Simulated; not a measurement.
# BaAg2S2, r2SCAN: a self-consistent calculation at fixed positions

Program: an electronic-structure code (development build), plane waves with its own PAW datasets. The cell is strained, with displaced atoms. It was generated, and needn't be a real material.

## Input

Lengths are in Å, energies in eV and positions fractional. Keys for the starting density, mixing and convergence are left out.

```yaml
crystal:
  lattice:
    - [4.156006, 0.036406, -0.086832]
    - [-2.046475, 3.826109, -0.040662]
    - [-0.142424, -0.159241, 7.173567]
  atoms:
    - { symbol: Ba, position: [0.012529, 0.03955, 0.01205] }
    - { symbol: Ag, position: [0.338437, 0.646476, 0.626124] }
    - { symbol: Ag, position: [0.671662, 0.36304, 0.378811] }
    - { symbol: S, position: [0.316924, 0.654115, 0.239218] }
    - { symbol: S, position: [0.652492, 0.313752, 0.762813] }
kpoints:
  mp_grid: { grid: [5, 5, 3], shift: [0.5, 0.5, 0.0] }
magnetization:
  spin_polarized: false
scf:
  occupations: { method: fermi_dirac, width: 0.0228 }
  lower_state_search: "off"
hamiltonian:
  pseudopotentials: { kind: paw }
  xc: r2scan
basis:
  ecutwfc: 500
```

## Result

- Free energy: -22988.7923 eV per cell, -4597.7585 eV per atom (its zero depends on the PAW datasets)
- Energy extrapolated to zero smearing: -22988.7923 eV per cell
- Valence electrons: 60
- k-points at the start of the run: 38
- Spin: not polarised

Electrons near each atom are the smooth valence density's integral over a sphere (radii in Å: Ba 1.40, Ag 1.40, S 1.32). The spheres may overlap, only waves up to 11 Å⁻¹ are summed, and the values aren't ionic charges.

| Atom | Electrons |
|---|---|
| Ba 1 | 7.46 |
| Ag 2 | 18.01 |
| Ag 3 | 18.02 |
| S 4 | 5.42 |
| S 5 | 5.38 |

Long-wave Fourier components of the smooth valence density, as the integral over the cell of the density times exp(-iG·r), in electrons:

| h k l | d, Å | Re | Im |
|---|---|---|---|
| 0 0 1 | 7.164 | -16.2 | -0.21 |
| 0 1 0 | 3.841 | -17.2 | -1.04 |
| 1 0 0 | 3.678 | -13.1 | -0.27 |
| 1 -1 0 | 3.630 | -9.29 | 0.83 |
| 0 0 2 | 3.582 | -1.88 | -0.62 |
| 0 1 -1 | 3.448 | 25.7 | -1.80 |
| 1 0 -1 | 3.349 | 2.55 | 0.63 |
| 0 1 1 | 3.325 | 6.47 | -0.68 |
| 1 -1 -1 | 3.257 | 22.8 | 1.28 |
| 1 -1 1 | 3.219 | -1.96 | 0.49 |
| 1 0 1 | 3.199 | 23.9 | -2.27 |
| 0 1 -2 | 2.679 | -14.2 | -0.11 |
| 1 0 -2 | 2.642 | 24.9 | 0.49 |
| 1 -1 -2 | 2.568 | -17.2 | 0.17 |

This state isn't known to be the ground state.
